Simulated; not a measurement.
# Cl12Ga4, PBE: a self-consistent calculation at fixed positions

Program: an electronic-structure code (development build), plane waves with its own PAW datasets. The cell is a slab in vacuum. It was generated, and needn't be a real material.

## Input

Lengths are in Å, energies in eV and positions fractional. Keys for the starting density, mixing and convergence are left out.

```yaml
crystal:
  lattice:
    - [11.308976, 0.0, 0.0]
    - [-3.947798, -9.067726, 0.0]
    - [0.0, 0.0, 20.6374341]
  atoms:
    - { symbol: Cl, position: [0.260536, 0.995464, 0.47721628] }
    - { symbol: Cl, position: [0.306918, 0.672393, 0.42601166] }
    - { symbol: Cl, position: [0.849319, 0.303055, 0.53267019] }
    - { symbol: Cl, position: [0.82364, 0.652904, 0.57638272] }
    - { symbol: Cl, position: [0.954692, 0.658475, 0.41479957] }
    - { symbol: Cl, position: [0.587614, 0.972249, 0.48310313] }
    - { symbol: Cl, position: [0.139551, 0.63579, 0.58812709] }
    - { symbol: Cl, position: [0.518746, 0.317311, 0.53356411] }
    - { symbol: Ga, position: [0.066669, 0.905599, 0.42250362] }
    - { symbol: Ga, position: [0.553543, 0.914366, 0.58056794] }
    - { symbol: Ga, position: [0.050473, 0.427122, 0.57893996] }
    - { symbol: Ga, position: [0.55742, 0.375114, 0.43751713] }
    - { symbol: Cl, position: [0.91306, 0.968005, 0.46935596] }
    - { symbol: Cl, position: [0.621968, 0.697344, 0.41187291] }
    - { symbol: Cl, position: [0.181826, 0.294896, 0.53580342] }
    - { symbol: Cl, position: [0.47198, 0.663601, 0.58444601] }
kpoints:
  mp_grid: { grid: [2, 2, 1], shift: [0.0, 0.0, 0.0] }
magnetization:
  spin_polarized: false
scf:
  occupations: { method: fermi_dirac }
hamiltonian:
  pseudopotentials: { kind: paw }
  xc: pbe
efield:
  axis: 3
  dipole_correction: true
basis:
  ecutwfc: 420
```

## Result

- Free energy: -28090.5397 eV per cell, -1755.6587 eV per atom (its zero depends on the PAW datasets)
- Energy extrapolated to zero smearing: -28090.2041 eV per cell
- Valence electrons: 136
- k-points at the start of the run: 4
- Spin: not polarised

Electrons near each atom are the smooth valence density's integral over a sphere (radii in Å: Cl 1.28, Ga 1.40). The spheres may overlap, only waves up to 11 Å⁻¹ are summed, and the values aren't ionic charges.

| Atom | Electrons |
|---|---|
| Cl 1 | 6.11 |
| Cl 2 | 5.93 |
| Cl 3 | 6.12 |
| Cl 4 | 5.95 |
| Cl 5 | 6.11 |
| Cl 6 | 6.20 |
| Cl 7 | 6.38 |
| Cl 8 | 6.25 |
| Ga 9 | 11.84 |
| Ga 10 | 11.95 |
| Ga 11 | 12.27 |
| Ga 12 | 11.81 |
| Cl 13 | 6.10 |
| Cl 14 | 5.94 |
| Cl 15 | 6.07 |
| Cl 16 | 6.09 |

Long-wave Fourier components of the smooth valence density, as its integral over the cell times exp(-iG·r), in electrons:

| h k l | d, Å | Re | Im |
|---|---|---|---|
| 0 0 1 | 20.637 | -122 | 2.78 |
| 1 0 0 | 10.369 | -0.66 | -0.01 |
| 0 0 2 | 10.319 | 86.3 | -4.41 |
| 1 0 1 | 9.265 | 1.46 | -0.76 |
| 1 0 -1 | 9.265 | 0.59 | 0.54 |
| 0 1 0 | 9.068 | -6.75 | 16.8 |
| 1 -1 0 | 8.780 | -4.88 | -1.38 |
| 0 1 1 | 8.302 | 8.93 | -19.2 |
| 0 1 -1 | 8.302 | 0.04 | -5.25 |
| 1 -1 1 | 8.079 | -13.1 | -11.8 |
| 1 -1 -1 | 8.079 | 21.0 | 15.5 |
| 1 0 2 | 7.314 | -2.39 | 1.25 |
| 1 0 -2 | 7.314 | -1.63 | -0.35 |
| 0 0 3 | 6.879 | -39.5 | 4.20 |

This state isn't known to be the ground state.
